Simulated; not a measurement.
# RbBH4, PBE: a self-consistent calculation at fixed positions

Program: an electronic-structure code (development build), plane waves with its own PAW datasets. The cell is disordered. It was generated, and needn't be a real material.

## Input

Lengths are in Å, energies in eV and positions fractional. Keys for the starting density, mixing and convergence are left out.

```yaml
crystal:
  lattice:
    - [3.769182, -0.719408, -0.72183]
    - [0.393471, 3.587157, 0.591917]
    - [1.161785, 0.244257, 4.316349]
  atoms:
    - { symbol: Rb, position: [0.145111, 0.687004, 0.186717] }
    - { symbol: B, position: [0.662391, 0.052894, 0.45852] }
    - { symbol: H, position: [0.730079, 0.999276, 0.839533] }
    - { symbol: H, position: [0.502747, 0.692674, 0.714269] }
    - { symbol: H, position: [0.406604, 0.276977, 0.605907] }
    - { symbol: H, position: [0.567062, 0.256661, 0.113312] }
kpoints:
  mp_grid: { grid: [5, 5, 4], shift: [0.0, 0.0, 0.5] }
magnetization:
  spin_polarized: false
scf:
  occupations: { method: fermi_dirac }
  lower_state_search: "off"
hamiltonian:
  pseudopotentials: { kind: paw }
  xc: pbe
basis:
  ecutwfc: 420
```

## Result

- Free energy: -3481.5938 eV per cell, -580.2656 eV per atom (its zero depends on the PAW datasets)
- Energy extrapolated to zero smearing: -3481.5743 eV per cell
- Valence electrons: 16
- k-points at the start of the run: 50
- Spin: not polarised

Electrons near each atom are the smooth valence density's integral over a sphere (radii in Å: Rb 1.40, B 1.15, H 0.66). The spheres may overlap, only waves up to 11 Å⁻¹ are summed, and the values aren't ionic charges.

| Atom | Electrons |
|---|---|
| Rb 1 | 7.59 |
| B 2 | 2.49 |
| H 3 | 0.55 |
| H 4 | 0.60 |
| H 5 | 0.61 |
| H 6 | 0.56 |

Long-wave Fourier components of the smooth valence density, as its integral over the cell times exp(-iG·r), in electrons:

| h k l | d, Å | Re | Im |
|---|---|---|---|
| 0 0 1 | 4.331 | 0.43 | -4.49 |
| 1 0 0 | 3.866 | 0.16 | -2.10 |
| 0 1 0 | 3.524 | 0.02 | 3.28 |
| 0 1 1 | 3.137 | 1.53 | 3.47 |
| 1 0 1 | 3.023 | -1.09 | -4.32 |
| 1 -1 0 | 2.784 | -4.18 | -0.13 |
| 1 0 -1 | 2.762 | 4.24 | 1.30 |
| 1 -1 -1 | 2.493 | 0.50 | -4.18 |
| 1 1 0 | 2.456 | 1.49 | 4.43 |
| 0 1 -1 | 2.454 | -2.81 | 0.15 |
| 1 1 1 | 2.383 | 3.60 | -0.79 |
| 1 -1 1 | 2.215 | -2.36 | 2.26 |
| 0 0 2 | 2.165 | -1.59 | -2.18 |
| 0 1 2 | 2.088 | 1.71 | -0.66 |

This state isn't known to be the ground state.
